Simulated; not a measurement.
# S6Au9Cs3, BLYP: a self-consistent calculation at fixed positions

Program: an electronic-structure code (development build), plane waves with its own PAW datasets. The cell is a slab in vacuum. It was generated, and needn't be a real material.

## Input

Lengths are in Å, energies in eV and positions fractional. Keys for the starting density, mixing and convergence are left out.

```yaml
crystal:
  lattice:
    - [5.11885, 0.0, 0.0]
    - [-0.135205, -6.200799, 0.0]
    - [0.0, 0.0, 32.53520911]
  atoms:
    - { symbol: S, position: [0.297597, 0.290371, 0.26125543] }
    - { symbol: S, position: [0.315108, 0.798179, 0.42776002] }
    - { symbol: S, position: [0.322951, 0.310045, 0.59682993] }
    - { symbol: S, position: [0.727533, 0.301271, 0.3717027] }
    - { symbol: S, position: [0.740355, 0.810561, 0.5439543] }
    - { symbol: S, position: [0.781705, 0.305719, 0.71052928] }
    - { symbol: Au, position: [0.027949, 0.549522, 0.40249886] }
    - { symbol: Au, position: [0.043843, 0.047976, 0.57060371] }
    - { symbol: Au, position: [0.069516, 0.569591, 0.73874457] }
    - { symbol: Au, position: [0.017368, 0.290395, 0.31753949] }
    - { symbol: Au, position: [0.020232, 0.802023, 0.4853251] }
    - { symbol: Au, position: [0.054946, 0.316189, 0.6553388] }
    - { symbol: Au, position: [0.030194, 0.052307, 0.40190951] }
    - { symbol: Au, position: [0.047018, 0.548575, 0.56925393] }
    - { symbol: Au, position: [0.057673, 0.058485, 0.73851538] }
    - { symbol: Cs, position: [0.511428, 0.791589, 0.3145919] }
    - { symbol: Cs, position: [0.52865, 0.30103, 0.48353822] }
    - { symbol: Cs, position: [0.547215, 0.805226, 0.6540103] }
kpoints:
  mp_grid: { grid: [4, 3, 1], shift: [0.5, 0.0, 0.0] }
magnetization:
  spin_polarized: false
scf:
  occupations: { method: fermi_dirac }
  lower_state_search: "off"
hamiltonian:
  pseudopotentials: { kind: paw }
  xc: blyp
efield:
  axis: 3
  dipole_correction: true
  amplitude: -0.293
basis:
  ecutwfc: 420
```

## Result

- Free energy: -141099.1979 eV per cell, -7838.8443 eV per atom (its zero depends on the PAW datasets)
- Energy extrapolated to zero smearing: -141099.0350 eV per cell
- Valence electrons: 234
- k-points at the start of the run: 6
- Spin: not polarised

Electrons near each atom are the smooth valence density's integral over a sphere (radii in Å: S 1.32, Au 1.40, Cs 1.40). The spheres may overlap, only waves up to 11 Å⁻¹ are summed, and the values aren't ionic charges.

| Atom | Electrons |
|---|---|
| S 1 | 5.10 |
| S 2 | 5.54 |
| S 3 | 5.61 |
| S 4 | 5.48 |
| S 5 | 5.48 |
| S 6 | 5.51 |
| Au 7 | 17.96 |
| Au 8 | 17.99 |
| Au 9 | 17.72 |
| Au 10 | 17.90 |
| Au 11 | 17.86 |
| Au 12 | 17.96 |
| Au 13 | 17.88 |
| Au 14 | 17.94 |
| Au 15 | 17.75 |
| Cs 16 | 6.67 |
| Cs 17 | 6.67 |
| Cs 18 | 6.67 |

Long-wave Fourier components of the smooth valence density, as the integral over the cell of the density times exp(-iG·r), in electrons:

| h k l | d, Å | Re | Im |
|---|---|---|---|
| 0 0 1 | 32.535 | -144 | 25.0 |
| 0 0 2 | 16.268 | -2.71 | 1.13 |
| 0 0 3 | 10.845 | 39.5 | -27.3 |
| 0 0 4 | 8.134 | 2.11 | -1.44 |
| 0 0 5 | 6.507 | 0.64 | 37.0 |
| 0 1 0 | 6.201 | -6.39 | -18.0 |
| 0 1 1 | 6.091 | -1.82 | -2.03 |
| 0 1 -1 | 6.091 | 2.56 | 1.16 |
| 0 1 2 | 5.794 | 5.83 | 35.7 |
| 0 1 -2 | 5.794 | 14.8 | 28.8 |
| 0 0 6 | 5.423 | -41.4 | -19.2 |
| 0 1 3 | 5.383 | -2.31 | -43.2 |
| 0 1 -3 | 5.383 | -24.9 | -36.5 |
| 1 0 0 | 5.118 | 115 | -32.2 |

This state isn't known to be the ground state.
